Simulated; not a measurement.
# Ba4Co2O12W2, PBE: a self-consistent calculation at fixed positions

Program: an electronic-structure code (development build), plane waves with its own PAW datasets. The cell is disordered. It was generated, and needn't be a real material.

## Input

Lengths are in Å, energies in eV and positions fractional. Keys for the starting density, mixing and convergence are left out.

```yaml
crystal:
  lattice:
    - [6.801127, -0.219072, -0.952476]
    - [0.605106, 6.211828, -0.141603]
    - [-0.055212, -1.093501, 7.021052]
  atoms:
    - { symbol: Ba, position: [0.999979, 0.725613, 0.843835] }
    - { symbol: Ba, position: [0.075838, 0.484118, 0.282406] }
    - { symbol: Ba, position: [0.599798, 0.537135, 0.021708] }
    - { symbol: Ba, position: [0.750415, 0.06059, 0.209459] }
    - { symbol: Co, position: [0.84668, 0.179267, 0.83177] }
    - { symbol: Co, position: [0.353551, 0.159131, 0.993372] }
    - { symbol: O, position: [0.170016, 0.361023, 0.650918] }
    - { symbol: O, position: [0.154189, 0.104461, 0.746551] }
    - { symbol: O, position: [0.884589, 0.0118, 0.562514] }
    - { symbol: O, position: [0.97666, 0.237838, 0.513103] }
    - { symbol: O, position: [0.07508, 0.10172, 0.061897] }
    - { symbol: O, position: [0.103704, 0.338599, 0.918493] }
    - { symbol: O, position: [0.515841, 0.900033, 0.864048] }
    - { symbol: O, position: [0.40011, 0.241091, 0.304462] }
    - { symbol: O, position: [0.071289, 0.965702, 0.429201] }
    - { symbol: O, position: [0.208047, 0.77487, 0.574532] }
    - { symbol: O, position: [0.360226, 0.700957, 0.761697] }
    - { symbol: O, position: [0.392843, 0.280001, 0.750882] }
    - { symbol: W, position: [0.556845, 0.000223, 0.579575] }
    - { symbol: W, position: [0.302729, 0.890062, 0.2249] }
kpoints:
  mp_grid: { grid: [3, 3, 3], shift: [0.0, 0.0, 0.0] }
magnetization:
  spin_polarized: false
scf:
  occupations: { method: tetrahedron }
  lower_state_search: "off"
hamiltonian:
  pseudopotentials: { kind: paw }
  xc: pbe
basis:
  ecutwfc: 420
```

## Result

- Free energy: -61593.4810 eV per cell, -3079.6741 eV per atom (its zero depends on the PAW datasets)
- Valence electrons: 174
- k-points at the start of the run: 14
- Spin: not polarised

Electrons near each atom are the smooth valence density's integral over a sphere (radii in Å: Ba 1.40, Co 1.39, O 0.95, W 1.40). The spheres may overlap, only waves up to 11 Å⁻¹ are summed, and the values aren't ionic charges.

| Atom | Electrons |
|---|---|
| Ba 1 | 7.51 |
| Ba 2 | 7.50 |
| Ba 3 | 7.52 |
| Ba 4 | 7.57 |
| Co 5 | 16.67 |
| Co 6 | 17.00 |
| O 7 | 5.43 |
| O 8 | 5.43 |
| O 9 | 5.57 |
| O 10 | 5.53 |
| O 11 | 5.62 |
| O 12 | 5.57 |
| O 13 | 5.53 |
| O 14 | 5.50 |
| O 15 | 5.52 |
| O 16 | 5.45 |
| O 17 | 5.47 |
| O 18 | 5.53 |
| W 19 | 11.98 |
| W 20 | 12.21 |

Long-wave Fourier components of the smooth valence density, as its integral over the cell times exp(-iG·r), in electrons:

| h k l | d, Å | Re | Im |
|---|---|---|---|
| 0 0 1 | 6.935 | 15.5 | 22.3 |
| 1 0 0 | 6.797 | 6.14 | -27.7 |
| 0 1 0 | 6.139 | 43.8 | -31.8 |
| 1 0 -1 | 5.205 | -3.92 | -7.94 |
| 0 1 -1 | 5.039 | -15.5 | -16.3 |
| 1 1 0 | 4.659 | -3.97 | -7.01 |
| 1 0 1 | 4.566 | -14.8 | 1.15 |
| 1 -1 0 | 4.460 | -7.88 | 11.0 |
| 1 1 -1 | 4.327 | -6.24 | -13.9 |
| 0 1 1 | 4.254 | 5.67 | -11.8 |
| 1 -1 1 | 3.816 | -8.91 | -11.7 |
| 1 -1 -1 | 3.689 | 28.3 | -11.5 |
| 1 1 1 | 3.528 | -10.7 | -7.75 |
| 0 0 2 | 3.467 | -2.57 | 5.94 |

This state isn't known to be the ground state.
